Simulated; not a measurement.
# Ag3Ti, PBEsol +U: a self-consistent calculation at fixed positions

Program: an electronic-structure code (development build), plane waves with its own PAW datasets. The cell is a known structure type with other elements put in, then strained and with its atoms displaced. It was generated, and needn't be a real material.

## Input

Lengths are in Å, energies in eV and positions fractional. Keys for the starting density, mixing and convergence are left out.

```yaml
crystal:
  lattice:
    - [4.195316, 0.020837, -0.046066]
    - [0.020837, 4.248299, -0.004186]
    - [-0.046066, -0.004186, 4.226572]
  atoms:
    - { symbol: Ag, position: [0.9966, 0.493057, 0.555724] }
    - { symbol: Ag, position: [0.489315, 0.992054, 0.47288] }
    - { symbol: Ag, position: [0.48773, 0.511251, 0.982394] }
    - { symbol: Ti, position: [0.008413, 0.997649, 0.01491], spin: 1.0 }
kpoints:
  mp_grid: { grid: [4, 4, 4], shift: [0.0, 0.0, 0.5] }
magnetization:
  spin_polarized: true
scf:
  occupations: { method: fermi_dirac }
hamiltonian:
  pseudopotentials: { kind: paw }
  xc: pbesol
  hubbard:
    sites: [{ species: Ti, l: d, u_eff: 6.13 }]
    projectors: all-electron-ortho-atomic
basis:
  ecutwfc: 420
```

## Result

- Free energy: -25036.6883 eV per cell, -6259.1721 eV per atom (its zero depends on the PAW datasets)
- Energy extrapolated to zero smearing: -25036.6656 eV per cell
- Valence electrons: 69
- k-points at the start of the run: 32
- Spin: collinear
- Total spin moment of the cell: about 2.0 μB

Electrons near each atom are the smooth valence density's integral over a sphere (radii in Å: Ag 1.40, Ti 1.40). The spheres may overlap, only waves up to 11 Å⁻¹ are summed, and the values aren't ionic charges. The spin moments are the program's own, from other spheres that don't overlap.

| Atom | Electrons | Spin moment, μB |
|---|---|---|
| Ag 1 | 18.12 | 0.03 |
| Ag 2 | 18.10 | 0.02 |
| Ag 3 | 18.12 | 0.02 |
| Ti 4 | 10.52 | 1.59 |

Eigenvalues of the Hubbard occupation matrices (spin up; spin down):

- Ti 4 3d: 0.07 0.07 0.07 0.97 0.97; 0.04 0.04 0.05 0.05 0.05

Long-wave Fourier components of the smooth valence density, as its integral over the cell times exp(-iG·r), in electrons:

| h k l | d, Å | Re | Im |
|---|---|---|---|
| 0 1 0 | 4.248 | -6.34 | 1.32 |
| 0 0 1 | 4.226 | -5.35 | 3.50 |
| 1 0 0 | 4.194 | -6.29 | -2.35 |
| 1 0 -1 | 3.010 | -4.62 | -5.21 |
| 1 1 0 | 2.999 | -5.29 | -2.49 |
| 0 1 -1 | 2.999 | -6.11 | 9.44 |
| 0 1 1 | 2.993 | -5.69 | -7.63 |
| 1 -1 0 | 2.970 | -5.51 | 1.42 |
| 1 0 1 | 2.945 | -4.85 | 3.61 |
| 1 1 -1 | 2.466 | 37.0 | 2.96 |
| 1 -1 -1 | 2.446 | 37.0 | 2.35 |
| 1 1 1 | 2.427 | 36.4 | 0.45 |
| 1 -1 1 | 2.414 | 35.9 | -0.14 |
| 0 2 0 | 2.124 | 32.1 | 0.57 |

This state isn't known to be the ground state.
